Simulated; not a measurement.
# O2V2, r2SCAN: a self-consistent calculation at fixed positions

Program: an electronic-structure code (development build), plane waves with its own PAW datasets. The cell is a known structure type with other elements put in, at an estimated volume. It was generated, and needn't be a real material.

## Input

Lengths are in Å, energies in eV and positions fractional. Keys for the starting density, mixing and convergence are left out.

```yaml
crystal:
  lattice:
    - [3.28143, 0.0, 0.0]
    - [0.0, 3.28143, 0.0]
    - [0.0, 0.0, 4.163163]
  atoms:
    - { symbol: O, position: [0.0, 0.0, 0.0] }
    - { symbol: O, position: [0.5, 0.5, 0.0] }
    - { symbol: V, position: [0.5, 0.0, 0.2356], spin: 2.0 }
    - { symbol: V, position: [0.0, 0.5, 0.7644], spin: -2.0 }
kpoints:
  mp_grid: { grid: [6, 6, 4], shift: [0.0, 0.0, 0.5] }
magnetization:
  spin_polarized: true
scf:
  occupations: { method: fermi_dirac }
hamiltonian:
  pseudopotentials: { kind: paw }
  xc: r2scan
basis:
  ecutwfc: 500
```

## Result

- Free energy: -6972.8499 eV per cell, -1743.2125 eV per atom (its zero depends on the PAW datasets)
- Energy extrapolated to zero smearing: -6972.8101 eV per cell
- Valence electrons: 38
- k-points at the start of the run: 20
- Spin: collinear
- Total spin moment of the cell: about 0.0 μB

Electrons near each atom are the smooth valence density's integral over a sphere (radii in Å: O 0.95, V 1.40). The spheres may overlap, only waves up to 11 Å⁻¹ are summed, and the values aren't ionic charges. The spin moments are the program's own, from other spheres that don't overlap.

| Atom | Electrons | Spin moment, μB |
|---|---|---|
| O 1 | 5.93 | 0.00 |
| O 2 | 5.93 | 0.00 |
| V 3 | 13.00 | 1.32 |
| V 4 | 13.00 | -1.32 |

Long-wave Fourier components of the smooth valence density, as the integral over the cell of the density times exp(-iG·r), in electrons:

| h k l | d, Å | Re | Im |
|---|---|---|---|
| 0 0 1 | 4.163 | 12.0 | 0.00 |
| 0 1 1 | 2.577 | 0.00 | -14.7 |
| 0 1 -1 | 2.577 | 0.00 | 14.7 |
| 1 0 1 | 2.577 | 0.00 | 14.7 |
| 1 0 -1 | 2.577 | 0.00 | -14.7 |
| 1 1 0 | 2.320 | -6.13 | 0.00 |
| 1 -1 0 | 2.320 | -6.13 | 0.00 |
| 0 0 2 | 2.082 | -5.20 | 0.00 |
| 1 1 1 | 2.027 | 5.19 | 0.00 |
| 1 1 -1 | 2.027 | 5.19 | 0.00 |
| 1 -1 1 | 2.027 | 5.19 | 0.00 |
| 1 -1 -1 | 2.027 | 5.19 | 0.00 |
| 0 1 2 | 1.758 | 0.00 | -1.89 |
| 0 1 -2 | 1.758 | 0.00 | 1.89 |

This state isn't known to be the ground state.
